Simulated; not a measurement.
# Mo4Se4Te4GaV, a composed functional: a self-consistent calculation at fixed positions

Program: an electronic-structure code (development build), plane waves with its own PAW datasets. The cell is a crystal's, with a point defect. It was generated, and needn't be a real material.

## Input

Lengths are in Å, energies in eV and positions fractional. Keys for the starting density, mixing and convergence are left out.

```yaml
crystal:
  lattice:
    - [-0.164428, 5.264514, 5.249815]
    - [5.349685, -0.257412, 5.3428]
    - [5.374315, 5.382129, -0.282042]
  atoms:
    - { symbol: Mo, position: [0.389724, 0.400144, 0.409462] }
    - { symbol: Mo, position: [0.791919, 0.402649, 0.409004] }
    - { symbol: Mo, position: [0.387453, 0.423955, 0.779827] }
    - { symbol: Mo, position: [0.378582, 0.798227, 0.419048] }
    - { symbol: Se, position: [0.640294, 0.638614, 0.623636] }
    - { symbol: Se, position: [0.106448, 0.631992, 0.627893] }
    - { symbol: Se, position: [0.653533, 0.637639, 0.087786] }
    - { symbol: Se, position: [0.642081, 0.102121, 0.61956] }
    - { symbol: Te, position: [0.147337, 0.13062, 0.121395] }
    - { symbol: Te, position: [0.601757, 0.131842, 0.134261] }
    - { symbol: Te, position: [0.149944, 0.131719, 0.586217] }
    - { symbol: Te, position: [0.150015, 0.596628, 0.131415] }
    - { symbol: Ga, position: [0.998007, 0.991656, 0.997472] }
    - { symbol: V, position: [0.355147, 0.853665, 0.822571] }
kpoints:
  mp_grid: { grid: [3, 3, 3], shift: [0.0, 0.5, 0.0] }
magnetization:
  spin_polarized: false
scf:
  occupations: { method: fermi_dirac }
  lower_state_search: "off"
hamiltonian:
  pseudopotentials: { kind: paw }
  xc:
    exchange: { pbe: { weight: 1.0, kappa: 1.209, mu: 0.2673 } }
    correlation: lyp
basis:
  ecutwfc: 420
```

## Result

- Free energy: -76808.5572 eV per cell, -5486.3255 eV per atom (its zero depends on the PAW datasets)
- Energy extrapolated to zero smearing: -76808.4078 eV per cell
- Valence electrons: 210
- k-points at the start of the run: 14
- Spin: not polarised

Electrons near each atom are the smooth valence density's integral over a sphere (radii in Å: Mo 1.40, Se 1.40, Te 1.40, Ga 1.40, V 1.40). The spheres may overlap, only waves up to 11 Å⁻¹ are summed, and the values aren't ionic charges.

| Atom | Electrons |
|---|---|
| Mo 1 | 12.64 |
| Mo 2 | 12.56 |
| Mo 3 | 12.63 |
| Mo 4 | 12.63 |
| Se 5 | 15.33 |
| Se 6 | 15.35 |
| Se 7 | 14.98 |
| Se 8 | 15.13 |
| Te 9 | 14.25 |
| Te 10 | 14.22 |
| Te 11 | 14.38 |
| Te 12 | 14.32 |
| Ga 13 | 12.55 |
| V 14 | 12.39 |

Long-wave Fourier components of the smooth valence density, as its integral over the cell times exp(-iG·r), in electrons:

| h k l | d, Å | Re | Im |
|---|---|---|---|
| 0 0 1 | 6.447 | -13.6 | 3.33 |
| 0 1 0 | 6.407 | -8.09 | 3.18 |
| 1 0 0 | 6.264 | -21.0 | -21.0 |
| 1 1 1 | 6.015 | -3.06 | 6.21 |
| 1 0 1 | 5.441 | 21.5 | -8.28 |
| 0 1 1 | 5.440 | 7.94 | 9.13 |
| 1 1 0 | 5.425 | 16.2 | -8.20 |
| 0 1 -1 | 3.982 | 27.9 | 1.65 |
| 1 0 -1 | 3.913 | 6.77 | 4.35 |
| 1 -1 0 | 3.901 | 4.79 | -0.25 |
| 1 1 2 | 3.795 | 21.8 | 4.85 |
| 1 2 1 | 3.774 | 21.9 | 5.99 |
| 2 1 1 | 3.715 | 6.81 | -7.34 |
| 1 1 -1 | 3.363 | 7.43 | 0.65 |

This state isn't known to be the ground state.
